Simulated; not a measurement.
# Re2Ba4O12Ca2, PBEsol: a self-consistent calculation at fixed positions

Program: an electronic-structure code (development build), plane waves with its own PAW datasets. The cell is a slab in vacuum. It was generated, and needn't be a real material.

## Input

Lengths are in Å, energies in eV and positions fractional. Keys for the starting density, mixing and convergence are left out.

```yaml
crystal:
  lattice:
    - [5.756688, 0.0, 0.0]
    - [0.003353, 5.76443, 0.0]
    - [0.0, 0.0, 24.73667949]
  atoms:
    - { symbol: Re, position: [0.385558, 0.385006, 0.45985336] }
    - { symbol: Re, position: [0.884767, 0.89127, 0.6279311] }
    - { symbol: Ba, position: [0.864272, 0.3897, 0.3814616] }
    - { symbol: Ba, position: [0.385399, 0.898522, 0.54393338] }
    - { symbol: Ba, position: [0.391814, 0.884191, 0.38099029] }
    - { symbol: Ba, position: [0.909834, 0.373996, 0.54468265] }
    - { symbol: O, position: [0.652254, 0.584034, 0.46353295] }
    - { symbol: O, position: [0.169147, 0.099759, 0.62623844] }
    - { symbol: O, position: [0.612718, 0.128005, 0.46262528] }
    - { symbol: O, position: [0.11095, 0.623292, 0.62802738] }
    - { symbol: O, position: [0.112915, 0.170078, 0.46231781] }
    - { symbol: O, position: [0.62991, 0.682915, 0.62835038] }
    - { symbol: O, position: [0.186845, 0.635114, 0.46105918] }
    - { symbol: O, position: [0.691398, 0.14306, 0.62907791] }
    - { symbol: O, position: [0.392883, 0.380055, 0.38627713] }
    - { symbol: O, position: [0.89468, 0.873649, 0.55215364] }
    - { symbol: O, position: [0.877655, 0.877955, 0.37092209] }
    - { symbol: O, position: [0.396102, 0.386187, 0.53757505] }
    - { symbol: Ca, position: [0.88364, 0.874546, 0.46665893] }
    - { symbol: Ca, position: [0.402687, 0.38282, 0.62696054] }
kpoints:
  mp_grid: { grid: [3, 3, 1], shift: [0.0, 0.0, 0.0] }
magnetization:
  spin_polarized: false
scf:
  occupations: { method: fermi_dirac }
hamiltonian:
  pseudopotentials: { kind: paw }
  xc: pbesol
basis:
  ecutwfc: 420
efield:
  axis: 3
  dipole_correction: true
```

## Result

- Free energy: -55258.1805 eV per cell, -2762.9090 eV per atom (its zero depends on the PAW datasets)
- Energy extrapolated to zero smearing: -55258.0304 eV per cell
- Valence electrons: 162
- k-points at the start of the run: 5
- Spin: not polarised

Electrons near each atom are the smooth valence density's integral over a sphere (radii in Å: Re 1.40, Ba 1.40, O 0.95, Ca 1.40). The spheres may overlap, only waves up to 11 Å⁻¹ are summed, and the values aren't ionic charges.

| Atom | Electrons |
|---|---|
| Re 1 | 14.93 |
| Re 2 | 14.37 |
| Ba 3 | 7.39 |
| Ba 4 | 7.41 |
| Ba 5 | 7.36 |
| Ba 6 | 7.42 |
| O 7 | 5.74 |
| O 8 | 5.63 |
| O 9 | 5.71 |
| O 10 | 5.61 |
| O 11 | 5.69 |
| O 12 | 5.67 |
| O 13 | 5.77 |
| O 14 | 5.73 |
| O 15 | 5.74 |
| O 16 | 5.72 |
| O 17 | 5.50 |
| O 18 | 5.71 |
| Ca 19 | 9.13 |
| Ca 20 | 8.98 |

Long-wave Fourier components of the smooth valence density, as the integral over the cell of the density times exp(-iG·r), in electrons:

| h k l | d, Å | Re | Im |
|---|---|---|---|
| 0 0 1 | 24.737 | -135 | 10.8 |
| 0 0 2 | 12.368 | 68.6 | -11.8 |
| 0 0 3 | 8.246 | -1.65 | 0.00 |
| 0 0 4 | 6.184 | -32.8 | 18.3 |
| 0 1 0 | 5.764 | 0.18 | -0.71 |
| 1 0 0 | 5.757 | -0.84 | 1.61 |
| 0 1 1 | 5.614 | -1.85 | 7.43 |
| 0 1 -1 | 5.614 | 5.01 | -3.13 |
| 1 0 1 | 5.607 | -0.88 | 5.02 |
| 1 0 -1 | 5.607 | 4.81 | -4.47 |
| 0 1 2 | 5.225 | 0.24 | -13.7 |
| 0 1 -2 | 5.225 | -11.1 | 3.29 |
| 1 0 2 | 5.219 | 0.22 | -12.1 |
| 1 0 -2 | 5.219 | -8.92 | 3.32 |

This state isn't known to be the ground state.
